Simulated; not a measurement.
# RbFeF3, LDA: a self-consistent calculation at fixed positions

Program: an electronic-structure code (development build), plane waves with its own PAW datasets. The cell is a known structure type with other elements put in, at an estimated volume. It was generated, and needn't be a real material.

## Input

Lengths are in Å, energies in eV and positions fractional. Keys for the starting density, mixing and convergence are left out.

```yaml
crystal:
  lattice:
    - [4.284379, 0.0, 0.0]
    - [0.0, 4.284379, 0.0]
    - [0.0, 0.0, 4.284379]
  atoms:
    - { symbol: Rb, position: [0.0, 0.0, 0.0] }
    - { symbol: Fe, position: [0.5, 0.5, 0.5] }
    - { symbol: F, position: [0.0, 0.5, 0.5] }
    - { symbol: F, position: [0.5, 0.0, 0.5] }
    - { symbol: F, position: [0.5, 0.5, 0.0] }
kpoints:
  mp_grid: { grid: [4, 4, 4], shift: [0.5, 0.5, 0.5] }
magnetization:
  spin_polarized: false
scf:
  occupations: { method: fermi_dirac }
  lower_state_search: "off"
hamiltonian:
  pseudopotentials: { kind: paw }
  xc: lda
basis:
  ecutwfc: 420
```

## Result

- Free energy: -9972.6787 eV per cell, -1994.5357 eV per atom (its zero depends on the PAW datasets)
- Energy extrapolated to zero smearing: -9972.5092 eV per cell
- Valence electrons: 46
- k-points at the start of the run: 4
- Spin: not polarised

Electrons near each atom are the smooth valence density's integral over a sphere (radii in Å: Rb 1.40, Fe 1.40, F 0.96). The spheres may overlap, only waves up to 11 Å⁻¹ are summed, and the values aren't ionic charges.

| Atom | Electrons |
|---|---|
| Rb 1 | 7.47 |
| Fe 2 | 15.23 |
| F 3 | 6.63 |
| F 4 | 6.63 |
| F 5 | 6.63 |

Long-wave Fourier components of the smooth valence density, as its integral over the cell times exp(-iG·r), in electrons:

| h k l | d, Å | Re | Im |
|---|---|---|---|
| 0 0 1 | 4.284 | -13.5 | 0.00 |
| 0 1 0 | 4.284 | -13.5 | 0.00 |
| 1 0 0 | 4.284 | -13.5 | 0.00 |
| 0 1 1 | 3.030 | 10.1 | 0.00 |
| 0 1 -1 | 3.030 | 10.1 | 0.00 |
| 1 0 1 | 3.030 | 10.1 | 0.00 |
| 1 0 -1 | 3.030 | 10.1 | 0.00 |
| 1 1 0 | 3.030 | 10.1 | 0.00 |
| 1 -1 0 | 3.030 | 10.1 | 0.00 |
| 1 1 1 | 2.474 | 7.45 | 0.00 |
| 1 1 -1 | 2.474 | 7.45 | 0.00 |
| 1 -1 1 | 2.474 | 7.45 | 0.00 |
| 1 -1 -1 | 2.474 | 7.45 | 0.00 |
| 0 0 2 | 2.142 | 23.9 | 0.00 |

This state isn't known to be the ground state.
